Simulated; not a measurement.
# TiCl2, r2SCAN: a self-consistent calculation at fixed positions

Program: an electronic-structure code (development build), plane waves with its own PAW datasets. The system is an isolated atom, molecule or cluster in a periodic box.

## Input

Lengths are in Å, energies in eV and positions fractional. Keys for the starting density, mixing and convergence are left out.

```yaml
crystal:
  lattice:
    - [11.710112, 0.0, 0.0]
    - [0.0, 11.710112, 0.0]
    - [0.0, 0.0, 11.710112]
  atoms:
    - { symbol: Ti, position: [0.5, 0.5, 0.5], spin: 1 }
    - { symbol: Cl, position: [0.683177214, 0.5, 0.627075624] }
    - { symbol: Cl, position: [0.316822786, 0.5, 0.627075624] }
kpoints:
  mp_grid: { grid: [1, 1, 1], shift: [0.0, 0.0, 0.0] }
magnetization:
  spin_polarized: true
scf:
  occupations: { method: fermi_dirac }
hamiltonian:
  pseudopotentials: { kind: paw }
  xc: r2scan
basis:
  ecutwfc: 500
```

## Result

- Free energy: -4672.4906 eV per cell, -1557.4969 eV per atom (its zero depends on the PAW datasets)
- Energy extrapolated to zero smearing: -4672.4900 eV per cell
- Valence electrons: 26
- k-points at the start of the run: 1
- Spin: collinear
- Total spin moment of the cell: about 2.0 μB

Electrons near each atom are the smooth valence density's integral over a sphere (radii in Å: Ti 1.40, Cl 1.28). The spheres may overlap, only waves up to 11 Å⁻¹ are summed, and the values aren't ionic charges. The spin moments are the program's own, from other spheres that don't overlap.

| Atom | Electrons | Spin moment, μB |
|---|---|---|
| Ti 1 | 10.32 | 1.59 |
| Cl 2 | 6.12 | -0.06 |
| Cl 3 | 6.12 | -0.06 |

Long-wave Fourier components of the smooth valence density, as its integral over the cell times exp(-iG·r), in electrons:

| h k l | d, Å | Re | Im |
|---|---|---|---|
| 0 0 1 | 11.710 | -20.7 | 10.1 |
| 0 1 0 | 11.710 | -24.9 | 0.00 |
| 1 0 0 | 11.710 | -16.6 | 0.00 |
| 0 1 1 | 8.280 | 19.8 | -9.63 |
| 0 1 -1 | 8.280 | 19.8 | 9.63 |
| 1 0 1 | 8.280 | 14.3 | -4.05 |
| 1 0 -1 | 8.280 | 14.3 | 4.05 |
| 1 1 0 | 8.280 | 15.9 | 0.00 |
| 1 -1 0 | 8.280 | 15.9 | 0.00 |
| 1 1 1 | 6.761 | -13.8 | 3.85 |
| 1 1 -1 | 6.761 | -13.8 | -3.85 |
| 1 -1 1 | 6.761 | -13.8 | 3.85 |
| 1 -1 -1 | 6.761 | -13.8 | -3.85 |
| 0 0 2 | 5.855 | 9.65 | -12.3 |

This state isn't known to be the ground state.
